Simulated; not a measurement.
# F2S2Pr2, r2SCAN with spin-orbit coupling: a self-consistent calculation at fixed positions

Program: an electronic-structure code (development build), plane waves with its own PAW datasets. The cell is a known structure type with other elements put in, then strained and with its atoms displaced. It was generated, and needn't be a real material.

## Input

Lengths are in Å, energies in eV and positions fractional. Keys for the starting density, mixing and convergence are left out.

```yaml
crystal:
  lattice:
    - [3.803774, 0.076945, 0.051342]
    - [0.076945, 3.720427, 0.05122]
    - [0.093381, 0.093158, 6.934157]
  atoms:
    - { symbol: F, position: [0.732567, 0.252851, 0.992816] }
    - { symbol: F, position: [0.260326, 0.755628, 0.998599] }
    - { symbol: S, position: [0.239681, 0.264766, 0.643935] }
    - { symbol: S, position: [0.762982, 0.732711, 0.358507] }
    - { symbol: Pr, position: [0.247655, 0.248668, 0.227247], spin: 2, spin_axis: [0.01346, 0.01343, 0.99982] }
    - { symbol: Pr, position: [0.756936, 0.764666, 0.768849], spin: 2, spin_axis: [0.01346, 0.01343, 0.99982] }
kpoints:
  mp_grid: { grid: [5, 5, 3], shift: [0.5, 0.0, 0.0] }
magnetization:
  noncollinear: true
  spin_orbit: true
scf:
  occupations: { method: fermi_dirac }
hamiltonian:
  pseudopotentials: { kind: paw_fr }
  xc: r2scan
basis:
  ecutwfc: 500
```

## Result

- Free energy: -17311.1127 eV per cell, -2885.1855 eV per atom (its zero depends on the PAW datasets)
- Energy extrapolated to zero smearing: -17311.1052 eV per cell
- Valence electrons: 52
- k-points at the start of the run: 75
- Spin: spinor wavefunctions
- Total spin moment of the cell: about (0.1, 0.1, 4.0) μB

Electrons near each atom are the smooth valence density's integral over a sphere (radii in Å: F 0.96, S 1.32, Pr 1.40). The spheres may overlap, only waves up to 11 Å⁻¹ are summed, and the values aren't ionic charges. The spin moments are the program's own, under a smooth weight round each atom that overlaps its neighbours', so an atom can show some of a neighbour's spin and they needn't add up to the total.

| Atom | Electrons | Spin moment (x, y, z), μB |
|---|---|---|
| F 1 | 6.79 | 0.00, 0.00, 0.04 |
| F 2 | 6.79 | 0.00, 0.00, 0.04 |
| S 3 | 5.56 | 0.00, 0.00, -0.03 |
| S 4 | 5.55 | 0.00, 0.00, -0.03 |
| Pr 5 | 10.43 | 0.03, 0.03, 1.86 |
| Pr 6 | 10.45 | 0.03, 0.03, 1.85 |

Long-wave Fourier components of the smooth valence density, as its integral over the cell times exp(-iG·r), in electrons:

| h k l | d, Å | Re | Im |
|---|---|---|---|
| 0 0 1 | 6.930 | 9.61 | 0.46 |
| 1 0 0 | 3.800 | -0.06 | -0.04 |
| 0 1 0 | 3.717 | 0.11 | -0.04 |
| 0 0 2 | 3.465 | -2.89 | 0.34 |
| 1 0 1 | 3.370 | -9.31 | -0.11 |
| 0 1 1 | 3.312 | -6.91 | 0.38 |
| 1 0 -1 | 3.296 | 6.60 | -0.33 |
| 0 1 -1 | 3.240 | 7.86 | -0.74 |
| 1 1 0 | 2.713 | -3.79 | 0.50 |
| 1 -1 0 | 2.605 | 2.96 | -0.32 |
| 1 0 2 | 2.595 | -7.81 | -0.03 |
| 0 1 2 | 2.569 | -5.93 | 0.08 |
| 1 1 1 | 2.559 | 10.5 | 0.29 |
| 1 0 -2 | 2.528 | 5.02 | -0.04 |

This state isn't known to be the ground state. An open f shell has many self-consistent states, and a run often ends in a higher one.
